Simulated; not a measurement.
# VF6Cs2Tl, PBE: a self-consistent calculation at fixed positions

Program: an electronic-structure code (development build), plane waves with its own PAW datasets. The cell matches entry 1534151 of the Crystallography Open Database, at 1.023 times its volume per atom.

## Input

Lengths are in Å, energies in eV and positions fractional. Keys for the starting density, mixing and convergence are left out.

```yaml
crystal:
  lattice:
    - [0.0, 4.651998, 4.651998]
    - [4.651998, 0.0, 4.651998]
    - [4.651998, 4.651998, 0.0]
  atoms:
    - { symbol: V, position: [0.0, 0.0, 0.0] }
    - { symbol: F, position: [0.79, 0.21, 0.21] }
    - { symbol: F, position: [0.21, 0.79, 0.21] }
    - { symbol: F, position: [0.21, 0.79, 0.79] }
    - { symbol: F, position: [0.79, 0.21, 0.79] }
    - { symbol: F, position: [0.21, 0.21, 0.79] }
    - { symbol: F, position: [0.79, 0.79, 0.21] }
    - { symbol: Cs, position: [0.25, 0.25, 0.25] }
    - { symbol: Cs, position: [0.75, 0.75, 0.75] }
    - { symbol: Tl, position: [0.5, 0.5, 0.5] }
kpoints:
  mp_grid: { grid: [4, 4, 4], shift: [0.0, 0.0, 0.0] }
magnetization:
  spin_polarized: false
scf:
  occupations: { method: cold, width: 0.0392 }
  lower_state_search: "off"
hamiltonian:
  pseudopotentials: { kind: paw }
  xc: pbe
basis:
  ecutwfc: 420
```

## Result

- Free energy: -30557.2549 eV per cell, -3055.7255 eV per atom (its zero depends on the PAW datasets)
- Energy extrapolated to zero smearing: -30557.2463 eV per cell
- Valence electrons: 86
- k-points at the start of the run: 8
- Spin: not polarised

Electrons near each atom are the smooth valence density's integral over a sphere (radii in Å: V 1.40, F 0.96, Cs 1.40, Tl 1.40). The spheres may overlap, only waves up to 11 Å⁻¹ are summed, and the values aren't ionic charges.

| Atom | Electrons |
|---|---|
| V 1 | 12.89 |
| F 2 | 6.70 |
| F 3 | 6.70 |
| F 4 | 6.70 |
| F 5 | 6.70 |
| F 6 | 6.70 |
| F 7 | 6.70 |
| Cs 8 | 6.69 |
| Cs 9 | 6.69 |
| Tl 10 | 11.15 |

Long-wave Fourier components of the smooth valence density, as its integral over the cell times exp(-iG·r), in electrons:

| h k l | d, Å | Re | Im |
|---|---|---|---|
| 0 0 1 | 5.372 | 10.4 | 0.00 |
| 0 1 0 | 5.372 | 10.4 | 0.00 |
| 1 0 0 | 5.372 | 10.4 | 0.00 |
| 1 1 1 | 5.372 | 10.4 | 0.00 |
| 0 1 1 | 4.652 | 23.5 | 0.00 |
| 1 0 1 | 4.652 | 23.5 | 0.00 |
| 1 1 0 | 4.652 | 23.5 | 0.00 |
| 1 2 1 | 3.289 | 14.7 | 0.00 |
| 2 1 1 | 3.289 | 14.7 | 0.00 |
| 0 1 -1 | 3.289 | 14.7 | 0.00 |
| 1 0 -1 | 3.289 | 14.7 | 0.00 |
| 1 1 2 | 3.289 | 14.7 | 0.00 |
| 1 -1 0 | 3.289 | 14.7 | 0.00 |
| 0 1 2 | 2.805 | -0.63 | 0.00 |

This state isn't known to be the ground state.
